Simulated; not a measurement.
# Na2K4Al2F12, r2SCAN: a self-consistent calculation at fixed positions

Program: an electronic-structure code (development build), plane waves with its own PAW datasets. The cell is a crystal's, with a point defect. It was generated, and needn't be a real material. It carries a charge of +2 e.

## Input

Lengths are in Å, energies in eV and positions fractional. Keys for the starting density, mixing and convergence are left out.

```yaml
crystal:
  lattice:
    - [-3.947378, 8.439892, 3.953825]
    - [4.247843, 0.111821, 4.030648]
    - [4.259785, 4.32621, 0.099878]
  atoms:
    - { symbol: Na, position: [0.088965, 0.335363, 0.278532] }
    - { symbol: K, position: [0.618168, 0.856137, 0.27048] }
    - { symbol: K, position: [0.373592, 0.117259, 0.768362] }
    - { symbol: K, position: [0.865966, 0.617208, 0.748928] }
    - { symbol: Na, position: [0.260849, 0.736891, 0.505775] }
    - { symbol: K, position: [0.767827, 0.250932, 0.471] }
    - { symbol: Al, position: [0.001426, 0.978194, 0.004065] }
    - { symbol: Al, position: [0.506667, 0.501127, 0.981424] }
    - { symbol: F, position: [0.397971, 0.604146, 0.233644] }
    - { symbol: F, position: [0.884765, 0.102968, 0.215784] }
    - { symbol: F, position: [0.119169, 0.8612, 0.242412] }
    - { symbol: F, position: [0.593097, 0.386656, 0.224709] }
    - { symbol: F, position: [0.13547, 0.907091, 0.707423] }
    - { symbol: F, position: [0.607104, 0.361297, 0.810567] }
    - { symbol: F, position: [0.372593, 0.5867, 0.798953] }
    - { symbol: F, position: [0.893256, 0.139327, 0.787009] }
    - { symbol: F, position: [0.119579, 0.315214, 0.816031] }
    - { symbol: F, position: [0.596125, 0.816967, 0.766265] }
    - { symbol: F, position: [0.371438, 0.209586, 0.190097] }
    - { symbol: F, position: [0.892402, 0.694288, 0.211423] }
kpoints:
  mp_grid: { grid: [2, 4, 4], shift: [0.5, 0.5, 0.0] }
magnetization:
  spin_polarized: false
scf:
  occupations: { method: fermi_dirac, width: 0.0122 }
  lower_state_search: "off"
hamiltonian:
  pseudopotentials: { kind: paw }
  xc: r2scan
total_charge: 2
basis:
  ecutwfc: 500
```

## Result

- Free energy: -19977.1991 eV per cell, -998.8600 eV per atom (its zero depends on the PAW datasets)
- Energy extrapolated to zero smearing: -19977.1868 eV per cell
- Valence electrons: 142
- k-points at the start of the run: 16
- Spin: not polarised

Electrons near each atom are the smooth valence density's integral over a sphere (radii in Å: Na 1.40, K 1.40, Al 1.40, F 0.96). The spheres may overlap, only waves up to 11 Å⁻¹ are summed, and the values aren't ionic charges.

| Atom | Electrons |
|---|---|
| Na 1 | 8.07 |
| K 2 | 7.80 |
| K 3 | 7.80 |
| K 4 | 7.80 |
| Na 5 | 8.51 |
| K 6 | 8.04 |
| Al 7 | 4.59 |
| Al 8 | 5.57 |
| F 9 | 6.64 |
| F 10 | 6.73 |
| F 11 | 6.64 |
| F 12 | 6.71 |
| F 13 | 6.64 |
| F 14 | 6.77 |
| F 15 | 6.65 |
| F 16 | 6.72 |
| F 17 | 6.69 |
| F 18 | 6.82 |
| F 19 | 6.70 |
| F 20 | 6.87 |

Long-wave Fourier components of the smooth valence density, as the integral over the cell of the density times exp(-iG·r), in electrons:

| h k l | d, Å | Re | Im |
|---|---|---|---|
| 1 0 0 | 9.340 | -0.14 | -2.32 |
| 0 1 1 | 5.126 | -2.26 | -6.10 |
| 1 0 1 | 5.091 | -0.94 | -1.11 |
| 1 1 1 | 4.899 | 1.07 | 0.61 |
| 0 1 0 | 4.836 | -1.70 | -2.70 |
| 0 0 1 | 4.738 | 1.22 | -2.27 |
| 1 -1 0 | 4.732 | 4.42 | 3.03 |
| 2 0 0 | 4.670 | 2.49 | 2.82 |
| 2 0 1 | 4.242 | 15.3 | -1.48 |
| 1 -1 -1 | 4.175 | 15.3 | 1.78 |
| 1 1 0 | 3.959 | 17.3 | -3.54 |
| 2 1 1 | 3.829 | -0.27 | 10.7 |
| 2 -1 0 | 3.793 | -3.63 | 1.08 |
| 1 0 -1 | 3.691 | -5.68 | 4.78 |

This state isn't known to be the ground state.
